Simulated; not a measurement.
# Ba2PdO3, a composed functional: a self-consistent calculation at fixed positions

Program: an electronic-structure code (development build), plane waves with its own PAW datasets. The cell is a slab in vacuum. It was generated, and needn't be a real material.

## Input

Lengths are in Å, energies in eV and positions fractional. Keys for the starting density, mixing and convergence are left out.

```yaml
crystal:
  lattice:
    - [7.620973, 0.0, 0.0]
    - [-1.342505, -3.954297, 0.0]
    - [0.0, 0.0, 10.985322]
  atoms:
    - { symbol: Ba, position: [0.64474, 0.317417, 0.129129] }
    - { symbol: Ba, position: [0.216639, 0.586041, 0.24171] }
    - { symbol: Pd, position: [0.983557, 0.993584, 0.03078], spin: 1.0 }
    - { symbol: O, position: [0.974078, 0.423217, 0.029601] }
    - { symbol: O, position: [0.280196, 0.128752, 0.089718] }
    - { symbol: O, position: [0.559907, 0.778568, 0.320601] }
kpoints:
  mp_grid: { grid: [3, 5, 1], shift: [0.0, 0.0, 0.0] }
magnetization:
  spin_polarized: true
scf:
  occupations: { method: fermi_dirac }
hamiltonian:
  pseudopotentials: { kind: paw }
  xc: { exchange: r2scan, correlation: pbe }
basis:
  ecutwfc: 500
```

## Result

- Free energy: -20617.4665 eV per cell, -3436.2444 eV per atom (its zero depends on the PAW datasets)
- Energy extrapolated to zero smearing: -20617.4111 eV per cell
- Valence electrons: 56
- k-points at the start of the run: 8
- Spin: collinear
- Total spin moment of the cell: about 0.8 μB

Electrons near each atom are the smooth valence density's integral over a sphere (radii in Å: Ba 1.40, Pd 1.40, O 0.95). The spheres may overlap, only waves up to 11 Å⁻¹ are summed, and the values aren't ionic charges. The spin moments are the program's own, from other spheres that don't overlap.

| Atom | Electrons | Spin moment, μB |
|---|---|---|
| Ba 1 | 7.35 | 0.01 |
| Ba 2 | 7.37 | 0.00 |
| Pd 3 | 17.38 | 0.46 |
| O 4 | 5.67 | 0.24 |
| O 5 | 5.55 | 0.22 |
| O 6 | 5.44 | -0.43 |

Long-wave Fourier components of the smooth valence density, as its integral over the cell times exp(-iG·r), in electrons:

| h k l | d, Å | Re | Im |
|---|---|---|---|
| 0 0 1 | 10.985 | 32.0 | -28.5 |
| 1 0 0 | 7.216 | 12.2 | -2.41 |
| 1 0 1 | 6.031 | 16.4 | 3.36 |
| 1 0 -1 | 6.031 | 23.3 | -3.17 |
| 0 0 2 | 5.493 | 11.3 | -16.3 |
| 1 0 2 | 4.371 | 18.3 | -3.16 |
| 1 0 -2 | 4.371 | 21.6 | 11.1 |
| 1 -1 0 | 4.061 | 7.05 | 2.74 |
| 0 1 0 | 3.954 | 7.26 | -2.40 |
| 1 -1 1 | 3.809 | 12.1 | -5.55 |
| 1 -1 -1 | 3.809 | 5.44 | -6.92 |
| 0 1 1 | 3.721 | 11.3 | -9.06 |
| 0 1 -1 | 3.721 | 8.03 | -11.0 |
| 0 0 3 | 3.662 | 15.1 | -12.2 |

This state isn't known to be the ground state.
